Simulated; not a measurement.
# K, PBE: a self-consistent calculation at fixed positions

Program: an electronic-structure code (development build), plane waves with its own PAW datasets. The cell is a known structure type with other elements put in, at an estimated volume. It was generated, and needn't be a real material.

## Input

Lengths are in Å, energies in eV and positions fractional. Keys for the starting density, mixing and convergence are left out.

```yaml
crystal:
  lattice:
    - [-2.289766, 2.289766, 1.885279]
    - [2.289766, -2.289766, 1.885279]
    - [2.289766, 2.289766, -1.885279]
  atoms:
    - { symbol: K, position: [0.0, 0.0, 0.0] }
kpoints:
  mp_grid: { grid: [6, 6, 6], shift: [0.5, 0.5, 0.5] }
magnetization:
  spin_polarized: false
scf:
  occupations: { method: cold, width: 0.0503 }
  lower_state_search: "off"
hamiltonian:
  pseudopotentials: { kind: paw }
  xc: pbe
basis:
  ecutwfc: 420
```

## Result

- Free energy: -1537.3159 eV per cell, -1537.3159 eV per atom (its zero depends on the PAW datasets)
- Energy extrapolated to zero smearing: -1537.3159 eV per cell
- Valence electrons: 9
- k-points at the start of the run: 28
- Spin: not polarised

Electrons near each atom are the smooth valence density's integral over a sphere (radii in Å: K 1.40). The spheres may overlap, only waves up to 11 Å⁻¹ are summed, and the values aren't ionic charges.

| Atom | Electrons |
|---|---|
| K 1 | 7.87 |

Long-wave Fourier components of the smooth valence density, as its integral over the cell times exp(-iG·r), in electrons:

| h k l | d, Å | Re | Im |
|---|---|---|---|
| 1 -1 0 | 3.238 | 5.31 | 0.00 |
| 0 0 1 | 3.238 | 5.31 | 0.00 |
| 0 1 0 | 2.911 | 4.88 | 0.00 |
| 0 1 -1 | 2.911 | 4.88 | 0.00 |
| 1 0 0 | 2.911 | 4.88 | 0.00 |
| 1 0 -1 | 2.911 | 4.88 | 0.00 |
| 1 -1 -1 | 2.290 | 3.71 | 0.00 |
| 1 -1 1 | 2.290 | 3.71 | 0.00 |
| 1 1 -1 | 1.885 | 2.62 | 0.00 |
| 0 1 1 | 1.800 | 2.36 | 0.00 |
| 1 -2 0 | 1.800 | 2.36 | 0.00 |
| 2 -1 -1 | 1.800 | 2.36 | 0.00 |
| 0 1 -2 | 1.800 | 2.36 | 0.00 |
| 1 0 1 | 1.800 | 2.36 | 0.00 |

This state isn't known to be the ground state.
